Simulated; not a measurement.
# GeCl5, B3LYP: a self-consistent calculation at fixed positions

Program: an electronic-structure code (development build), plane waves with its own PAW datasets. The system is an isolated atom, molecule or cluster in a periodic box.

## Input

Lengths are in Å, energies in eV and positions fractional. Keys for the starting density, mixing and convergence are left out.

```yaml
crystal:
  lattice:
    - [12.425895, 0.0, 0.0]
    - [0.0, 12.979781, 0.0]
    - [0.0, 0.0, 12.362205]
  atoms:
    - { symbol: Ge, position: [0.499887739, 0.502195567, 0.488642377], spin: 0.167 }
    - { symbol: Cl, position: [0.39594075, 0.50770102, 0.614061408], spin: 0.167 }
    - { symbol: Cl, position: [0.520613406, 0.368459504, 0.4065786], spin: 0.167 }
    - { symbol: Cl, position: [0.581254289, 0.631540496, 0.442667365], spin: 0.167 }
    - { symbol: Cl, position: [0.622052478, 0.465177624, 0.590493986], spin: 0.167 }
    - { symbol: Cl, position: [0.377947522, 0.5381421, 0.385938592], spin: 0.167 }
kpoints:
  mp_grid: { grid: [1, 1, 1], shift: [0, 0, 0] }
magnetization:
  spin_polarized: true
scf:
  occupations: { method: fermi_dirac }
hamiltonian:
  pseudopotentials: { kind: paw }
  xc: b3lyp
basis:
  ecutwfc: 420
```

## Result

- Free energy: -9729.3305 eV per cell, -1621.5551 eV per atom (its zero depends on the PAW datasets)
- Valence electrons: 49
- Spin: collinear
- Total spin moment of the cell: about 1.0 μB

Electrons near each atom are the smooth valence density's integral over a sphere (radii in Å: Ge 1.40, Cl 1.28). The spheres may overlap, only waves up to 11 Å⁻¹ are summed, and the values aren't ionic charges. The spin moments are the program's own, from other spheres that don't overlap.

| Atom | Electrons | Spin moment, μB |
|---|---|---|
| Ge 1 | 14.72 | 0.00 |
| Cl 2 | 6.35 | 0.09 |
| Cl 3 | 6.32 | 0.12 |
| Cl 4 | 6.32 | 0.10 |
| Cl 5 | 6.34 | 0.16 |
| Cl 6 | 6.33 | 0.18 |

Long-wave Fourier components of the smooth valence density, as its integral over the cell times exp(-iG·r), in electrons:

| h k l | d, Å | Re | Im |
|---|---|---|---|
| 0 1 0 | 12.980 | -42.5 | 0.66 |
| 1 0 0 | 12.426 | -41.0 | 0.06 |
| 0 0 1 | 12.362 | -41.1 | -3.42 |
| 1 1 0 | 8.976 | 36.0 | 1.22 |
| 1 -1 0 | 8.976 | 35.0 | 1.17 |
| 0 1 1 | 8.952 | 36.4 | 0.50 |
| 0 1 -1 | 8.952 | 35.1 | -2.28 |
| 1 0 1 | 8.764 | 33.7 | 2.55 |
| 1 0 -1 | 8.764 | 36.1 | -4.69 |
| 1 1 1 | 7.263 | -28.8 | -1.14 |
| 1 1 -1 | 7.263 | -31.9 | 1.59 |
| 1 -1 1 | 7.263 | -28.7 | -2.58 |
| 1 -1 -1 | 7.263 | -31.7 | 1.79 |
| 0 2 0 | 6.490 | 28.3 | -1.16 |

This state isn't known to be the ground state.
